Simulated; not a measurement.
# SnMnF6, r2SCAN +U: a self-consistent calculation at fixed positions

Program: an electronic-structure code (development build), plane waves with its own PAW datasets. The cell is strained, with displaced atoms. It was generated, and needn't be a real material.

## Input

Lengths are in Å, energies in eV and positions fractional. Keys for the starting density, mixing and convergence are left out.

```yaml
crystal:
  lattice:
    - [2.71473, 4.76253, -0.002399]
    - [-2.764396, 4.791205, -0.039835]
    - [0.049161, -3.205816, 4.801861]
  atoms:
    - { symbol: Sn, position: [0.006855, 0.99078, 0.986548] }
    - { symbol: Mn, position: [0.509344, 0.50616, 0.497739] }
    - { symbol: F, position: [0.430957, 0.794617, 0.242974] }
    - { symbol: F, position: [0.994621, 0.428267, 0.217013] }
    - { symbol: F, position: [0.820182, 0.011987, 0.256525] }
    - { symbol: F, position: [0.606353, 0.177674, 0.787423] }
    - { symbol: F, position: [0.022232, 0.556194, 0.757652] }
    - { symbol: F, position: [0.168424, 0.982675, 0.743315] }
kpoints:
  mp_grid: { grid: [4, 4, 4], shift: [0.5, 0.5, 0.5] }
magnetization:
  spin_polarized: true
scf:
  occupations: { method: fermi_dirac, width: 0.1077 }
hamiltonian:
  pseudopotentials: { kind: paw }
  xc: r2scan
  hubbard:
    projectors: all-electron-ortho-atomic
    sites: [{ species: Mn, l: d, u_eff: 5.22 }]
basis:
  ecutwfc: 500
```

## Result

- Free energy: -14802.7584 eV per cell, -1850.3448 eV per atom (its zero depends on the PAW datasets)
- Energy extrapolated to zero smearing: -14802.7584 eV per cell
- Valence electrons: 71
- k-points at the start of the run: 32
- Spin: collinear
- Total spin moment of the cell: about 5.0 μB

Electrons near each atom are the smooth valence density's integral over a sphere (radii in Å: Sn 1.40, Mn 1.40, F 0.96). The spheres may overlap, only waves up to 11 Å⁻¹ are summed, and the values aren't ionic charges. The spin moments are the program's own, from other spheres that don't overlap.

| Atom | Electrons | Spin moment, μB |
|---|---|---|
| Sn 1 | 12.46 | 0.00 |
| Mn 2 | 13.17 | 4.59 |
| F 3 | 6.68 | 0.00 |
| F 4 | 6.68 | 0.00 |
| F 5 | 6.67 | 0.00 |
| F 6 | 6.75 | 0.00 |
| F 7 | 6.69 | 0.00 |
| F 8 | 6.73 | 0.00 |

Eigenvalues of the Hubbard occupation matrices (spin up; spin down):

- Mn 2 3d: 1.00 1.00 1.00 1.00 1.00; 0.01 0.01 0.01 0.02 0.02

Long-wave Fourier components of the smooth valence density, as its integral over the cell times exp(-iG·r), in electrons:

| h k l | d, Å | Re | Im |
|---|---|---|---|
| 0 0 1 | 4.787 | 1.16 | 0.60 |
| 1 1 -1 | 4.544 | 4.52 | 0.54 |
| 0 1 0 | 4.508 | 3.77 | 1.09 |
| 1 0 0 | 4.504 | 6.04 | 1.09 |
| 0 1 -1 | 4.005 | 14.4 | -2.95 |
| 1 1 0 | 3.961 | 18.9 | -0.64 |
| 1 0 -1 | 3.938 | 15.1 | -2.62 |
| 1 1 -2 | 2.882 | 23.8 | -4.27 |
| 1 0 1 | 2.870 | 22.6 | 1.74 |
| 0 1 1 | 2.847 | 21.1 | 0.04 |
| 1 2 -1 | 2.765 | 4.65 | -1.38 |
| 2 1 -1 | 2.741 | 4.01 | -3.44 |
| 1 -1 0 | 2.739 | 2.92 | 1.84 |
| 0 1 -2 | 2.479 | -8.26 | -2.99 |

This state isn't known to be the ground state.
